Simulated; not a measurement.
# HoS2Na, B3LYP: a self-consistent calculation at fixed positions

Program: an electronic-structure code (development build), plane waves with its own PAW datasets. The cell matches entry 4030529 of the Crystallography Open Database, at 1.045 times its volume per atom.

## Input

Lengths are in Å, energies in eV and positions fractional. Keys for the starting density, mixing and convergence are left out.

```yaml
crystal:
  lattice:
    - [2.006447, 3.475268, 0.0]
    - [-2.006447, 3.475268, 0.0]
    - [0.0, -2.316842, 6.710181]
  atoms:
    - { symbol: Ho, position: [0.0, 0.0, 0.0], spin: 4.0 }
    - { symbol: S, position: [0.25749, 0.25749, 0.77247] }
    - { symbol: S, position: [0.74251, 0.74251, 0.22753] }
    - { symbol: Na, position: [0.5, 0.5, 0.5] }
kpoints:
  mp_grid: { grid: [5, 5, 3], shift: [0, 0, 0] }
magnetization:
  spin_polarized: true
scf:
  occupations: { method: fermi_dirac, width: 0.1107 }
hamiltonian:
  pseudopotentials: { kind: paw }
  xc: b3lyp
basis:
  ecutwfc: 420
```

## Result

- Free energy: -14643.8170 eV per cell, -3660.9543 eV per atom (its zero depends on the PAW datasets)
- Energy extrapolated to zero smearing: -14643.8170 eV per cell
- Valence electrons: 42
- k-points at the start of the run: 24
- Spin: collinear
- Total spin moment of the cell: about 4.0 μB

Electrons near each atom are the smooth valence density's integral over a sphere (radii in Å: Ho 1.40, S 1.32, Na 1.40). The spheres may overlap, only waves up to 11 Å⁻¹ are summed, and the values aren't ionic charges. The spin moments are the program's own, from other spheres that don't overlap.

| Atom | Electrons | Spin moment, μB |
|---|---|---|
| Ho 1 | 18.66 | 3.98 |
| S 2 | 5.43 | 0.00 |
| S 3 | 5.43 | 0.00 |
| Na 4 | 8.23 | 0.00 |

Long-wave Fourier components of the smooth valence density, as its integral over the cell times exp(-iG·r), in electrons:

| h k l | d, Å | Re | Im |
|---|---|---|---|
| 0 0 1 | 6.710 | 11.9 | 0.00 |
| 1 0 0 | 3.425 | 7.18 | 0.00 |
| 1 1 -1 | 3.425 | 7.18 | 0.00 |
| 0 1 0 | 3.425 | 7.18 | 0.00 |
| 0 0 2 | 3.355 | 15.1 | 0.00 |
| 1 0 -1 | 3.285 | 14.8 | 0.00 |
| 1 1 0 | 3.285 | 14.8 | 0.00 |
| 0 1 -1 | 3.285 | 14.8 | 0.00 |
| 1 0 1 | 2.860 | 24.4 | 0.00 |
| 0 1 1 | 2.860 | 24.4 | 0.00 |
| 1 1 -2 | 2.860 | 24.4 | 0.00 |
| 1 0 -2 | 2.631 | 4.83 | 0.00 |
| 1 1 1 | 2.631 | 4.83 | 0.00 |
| 0 1 -2 | 2.631 | 4.83 | 0.00 |

This state isn't known to be the ground state. A hybrid can settle in a wrong state on a partly filled d or f shell, so these values are doubtful.
